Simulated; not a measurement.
# Li2Zn2P2, PBE: a self-consistent calculation at fixed positions

Program: an electronic-structure code (development build), plane waves with its own PAW datasets. The cell is strained, with displaced atoms. It was generated, and needn't be a real material.

## Input

Lengths are in Å, energies in eV and positions fractional. Keys for the starting density, mixing and convergence are left out.

```yaml
crystal:
  lattice:
    - [-2.998484, 5.782624, 2.638357]
    - [2.858564, -0.128739, 2.755916]
    - [2.798476, 2.825633, -0.06865]
  atoms:
    - { symbol: Li, position: [0.339036, 0.080767, 0.844348] }
    - { symbol: Li, position: [0.872957, 0.610887, 0.762384] }
    - { symbol: Zn, position: [0.134008, 0.37563, 0.264868] }
    - { symbol: Zn, position: [0.600169, 0.924199, 0.275171] }
    - { symbol: P, position: [0.966518, 0.031148, 0.961063] }
    - { symbol: P, position: [0.564252, 0.560593, 0.031097] }
kpoints:
  mp_grid: { grid: [3, 5, 6], shift: [0.5, 0.0, 0.5] }
magnetization:
  spin_polarized: false
scf:
  occupations: { method: fermi_dirac }
  lower_state_search: "off"
hamiltonian:
  pseudopotentials: { kind: paw }
  xc: pbe
basis:
  ecutwfc: 420
```

## Result

- Free energy: -8560.3068 eV per cell, -1426.7178 eV per atom (its zero depends on the PAW datasets)
- Energy extrapolated to zero smearing: -8560.3060 eV per cell
- Valence electrons: 40
- k-points at the start of the run: 45
- Spin: not polarised

Electrons near each atom are the smooth valence density's integral over a sphere (radii in Å: Li 1.40, Zn 1.40, P 1.39). The spheres may overlap, only waves up to 11 Å⁻¹ are summed, and the values aren't ionic charges.

| Atom | Electrons |
|---|---|
| Li 1 | 2.85 |
| Li 2 | 3.51 |
| Zn 3 | 11.24 |
| Zn 4 | 11.69 |
| P 5 | 4.68 |
| P 6 | 4.82 |

Long-wave Fourier components of the smooth valence density, as the integral over the cell of the density times exp(-iG·r), in electrons:

| h k l | d, Å | Re | Im |
|---|---|---|---|
| 1 0 0 | 6.552 | -0.84 | 0.42 |
| 1 0 1 | 3.466 | -1.21 | 3.16 |
| 0 1 0 | 3.401 | 1.88 | -1.48 |
| 0 1 1 | 3.382 | -2.17 | -0.75 |
| 1 -1 0 | 3.369 | 0.64 | 13.8 |
| 0 0 1 | 3.280 | 3.34 | -13.8 |
| 2 0 0 | 3.276 | 4.32 | -14.1 |
| 1 1 1 | 3.173 | 6.99 | 11.8 |
| 2 0 1 | 2.886 | -17.6 | 0.39 |
| 1 -1 -1 | 2.861 | -15.0 | -5.53 |
| 1 1 0 | 2.759 | -16.7 | -0.41 |
| 2 -1 0 | 2.708 | 4.50 | -1.84 |
| 1 0 -1 | 2.588 | 1.39 | -2.21 |
| 2 1 1 | 2.518 | 0.94 | 1.11 |

This state isn't known to be the ground state.
